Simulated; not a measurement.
# Sc2Mn4, r2SCAN: a self-consistent calculation at fixed positions

Program: an electronic-structure code (development build), plane waves with its own PAW datasets. The cell is a known structure type with other elements put in, at an estimated volume. It was generated, and needn't be a real material.

## Input

Lengths are in Å, energies in eV and positions fractional. Keys for the starting density, mixing and convergence are left out.

```yaml
crystal:
  lattice:
    - [0.0, 3.520362, 3.520362]
    - [3.520362, 0.0, 3.520362]
    - [3.520362, 3.520362, 0.0]
  atoms:
    - { symbol: Sc, position: [0.0, 0.0, 0.0] }
    - { symbol: Sc, position: [0.25, 0.25, 0.25] }
    - { symbol: Mn, position: [0.625, 0.625, 0.625] }
    - { symbol: Mn, position: [0.125, 0.625, 0.625] }
    - { symbol: Mn, position: [0.625, 0.625, 0.125] }
    - { symbol: Mn, position: [0.625, 0.125, 0.625] }
kpoints:
  mp_grid: { grid: [5, 5, 5], shift: [0.0, 0.0, 0.0] }
magnetization:
  spin_polarized: false
scf:
  occupations: { method: fermi_dirac }
  lower_state_search: "off"
hamiltonian:
  pseudopotentials: { kind: paw }
  xc: r2scan
basis:
  ecutwfc: 500
```

## Result

- Free energy: -19895.9067 eV per cell, -3315.9845 eV per atom (its zero depends on the PAW datasets)
- Energy extrapolated to zero smearing: -19895.7739 eV per cell
- Valence electrons: 82
- k-points at the start of the run: 10
- Spin: not polarised

Electrons near each atom are the smooth valence density's integral over a sphere (radii in Å: Sc 1.40, Mn 1.40). The spheres may overlap, only waves up to 11 Å⁻¹ are summed, and the values aren't ionic charges.

| Atom | Electrons |
|---|---|
| Sc 1 | 9.67 |
| Sc 2 | 9.67 |
| Mn 3 | 14.86 |
| Mn 4 | 14.86 |
| Mn 5 | 14.86 |
| Mn 6 | 14.86 |

Long-wave Fourier components of the smooth valence density, as the integral over the cell of the density times exp(-iG·r), in electrons:

| h k l | d, Å | Re | Im |
|---|---|---|---|
| 0 0 1 | 4.065 | -9.30 | 9.30 |
| 0 1 0 | 4.065 | -9.30 | 9.30 |
| 1 0 0 | 4.065 | -9.30 | 9.30 |
| 1 1 1 | 4.065 | -9.30 | -9.30 |
| 0 1 -1 | 2.489 | 10.5 | 0.00 |
| 1 0 -1 | 2.489 | 10.5 | 0.00 |
| 1 1 2 | 2.489 | 10.5 | 0.00 |
| 1 2 1 | 2.489 | 10.5 | 0.00 |
| 1 -1 0 | 2.489 | 10.5 | 0.00 |
| 2 1 1 | 2.489 | 10.5 | 0.00 |
| 0 1 2 | 2.123 | 15.5 | 15.5 |
| 0 2 1 | 2.123 | 15.5 | 15.5 |
| 1 0 2 | 2.123 | 15.5 | 15.5 |
| 1 1 -1 | 2.123 | 15.5 | -15.5 |

This state isn't known to be the ground state. Spin polarisation was switched off, and a magnetic state may lie much lower.
